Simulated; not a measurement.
# S4Mo2, a composed functional: a self-consistent calculation at fixed positions

Program: an electronic-structure code (development build), plane waves with its own PAW datasets. The cell is a known structure type with other elements put in, then strained and with its atoms displaced. It was generated, and needn't be a real material.

## Input

Lengths are in Å, energies in eV and positions fractional. Keys for the starting density, mixing and convergence are left out.

```yaml
crystal:
  lattice:
    - [1.543286, 2.668759, 3.0e-05]
    - [-1.544797, 2.669631, -0.001816]
    - [0.007244, -0.004046, 12.097307]
  atoms:
    - { symbol: S, position: [0.337118, 0.316598, 0.642095] }
    - { symbol: S, position: [0.707127, 0.640351, 0.13067] }
    - { symbol: S, position: [0.331478, 0.376644, 0.854762] }
    - { symbol: S, position: [0.695341, 0.672844, 0.367605] }
    - { symbol: Mo, position: [0.296736, 0.381751, 0.235114] }
    - { symbol: Mo, position: [0.708726, 0.621107, 0.737592] }
kpoints:
  mp_grid: { grid: [4, 4, 1], shift: [0, 0, 0] }
magnetization:
  spin_polarized: false
scf:
  occupations: { method: fermi_dirac }
hamiltonian:
  pseudopotentials: { kind: paw }
  xc:
    exchange: hjs_pbesol
    correlation: pbesol
    exx: { coeff: 0.314, omega: 0.192 }
basis:
  ecutwfc: 420
```

## Result

The hybrid ran on the mesh above. Its free energy and density were then corrected to a 7×7×2 mesh, by adding the change that a PBEsol run showed between the two meshes.

- Free energy: -13409.1447 eV per cell, -2234.8575 eV per atom (its zero depends on the PAW datasets)
- Valence electrons: 52
- k-points at the start of the run: 10
- Spin: not polarised

Electrons near each atom are the smooth valence density's integral over a sphere (radii in Å: S 1.32, Mo 1.40). The spheres may overlap, only waves up to 11 Å⁻¹ are summed, and the values aren't ionic charges.

| Atom | Electrons |
|---|---|
| S 1 | 6.35 |
| S 2 | 6.15 |
| S 3 | 5.82 |
| S 4 | 5.52 |
| Mo 5 | 13.62 |
| Mo 6 | 14.08 |

Long-wave Fourier components of the smooth valence density, as its integral over the cell times exp(-iG·r), in electrons:

| h k l | d, Å | Re | Im |
|---|---|---|---|
| 0 0 1 | 12.097 | 0.16 | 0.58 |
| 0 0 2 | 6.049 | -26.3 | -4.12 |
| 0 0 3 | 4.032 | -0.45 | -1.57 |
| 0 0 4 | 3.024 | 4.90 | 4.89 |
| 0 1 0 | 2.674 | -14.7 | 0.16 |
| 1 0 0 | 2.672 | -7.20 | 0.47 |
| 1 1 0 | 2.669 | -10.7 | 0.66 |
| 0 1 -1 | 2.611 | 3.27 | -0.45 |
| 0 1 1 | 2.610 | -4.65 | -0.69 |
| 1 0 1 | 2.610 | -6.98 | -1.53 |
| 1 0 -1 | 2.609 | 7.17 | -0.44 |
| 1 1 -1 | 2.607 | -6.06 | 0.80 |
| 1 1 1 | 2.606 | 7.02 | 1.18 |
| 0 1 -2 | 2.447 | 9.99 | -1.09 |

This state isn't known to be the ground state.
